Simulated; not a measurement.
# SbSe2Tl, r2SCAN: a self-consistent calculation at fixed positions

Program: an electronic-structure code (development build), plane waves with its own PAW datasets. The cell is a known structure type with other elements put in, at an estimated volume. It was generated, and needn't be a real material.

## Input

Lengths are in Å, energies in eV and positions fractional. Keys for the starting density, mixing and convergence are left out.

```yaml
crystal:
  lattice:
    - [2.057848, 3.564296, 0.0]
    - [-2.057848, 3.564296, 0.0]
    - [-2.057848, 1.188095, 7.784484]
  atoms:
    - { symbol: Sb, position: [0.0, 0.0, 0.0] }
    - { symbol: Se, position: [0.264, 0.472, 0.792] }
    - { symbol: Se, position: [0.736, 0.528, 0.208] }
    - { symbol: Tl, position: [0.5, 0.0, 0.5] }
kpoints:
  mp_grid: { grid: [5, 5, 3], shift: [0.0, 0.5, 0.5] }
magnetization:
  spin_polarized: false
scf:
  occupations: { method: fermi_dirac, width: 0.0427 }
  lower_state_search: "off"
hamiltonian:
  pseudopotentials: { kind: paw }
  xc: r2scan
basis:
  ecutwfc: 500
```

## Result

- Free energy: -28915.4820 eV per cell, -7228.8705 eV per atom (its zero depends on the PAW datasets)
- Energy extrapolated to zero smearing: -28915.4820 eV per cell
- Valence electrons: 60
- k-points at the start of the run: 24
- Spin: not polarised

Electrons near each atom are the smooth valence density's integral over a sphere (radii in Å: Sb 1.40, Se 1.40, Tl 1.40). The spheres may overlap, only waves up to 11 Å⁻¹ are summed, and the values aren't ionic charges.

| Atom | Electrons |
|---|---|
| Sb 1 | 12.81 |
| Se 2 | 14.95 |
| Se 3 | 14.95 |
| Tl 4 | 11.16 |

Long-wave Fourier components of the smooth valence density, as the integral over the cell of the density times exp(-iG·r), in electrons:

| h k l | d, Å | Re | Im |
|---|---|---|---|
| 0 0 1 | 7.785 | 9.78 | 0.00 |
| 0 0 2 | 3.892 | -2.60 | 0.00 |
| 1 1 0 | 3.523 | -0.28 | 0.00 |
| 1 0 0 | 3.523 | -0.28 | 0.00 |
| 0 1 1 | 3.523 | -0.28 | 0.00 |
| 0 1 0 | 3.409 | -5.68 | 0.00 |
| 1 0 -1 | 3.409 | -5.68 | 0.00 |
| 1 1 1 | 3.409 | -5.68 | 0.00 |
| 1 1 -1 | 3.042 | 36.6 | 0.00 |
| 0 1 2 | 3.042 | 36.6 | 0.00 |
| 1 0 1 | 3.042 | 36.6 | 0.00 |
| 0 1 -1 | 2.833 | -7.05 | 0.00 |
| 1 0 -2 | 2.833 | -7.04 | 0.00 |
| 1 1 2 | 2.833 | -7.04 | 0.00 |

This state isn't known to be the ground state.
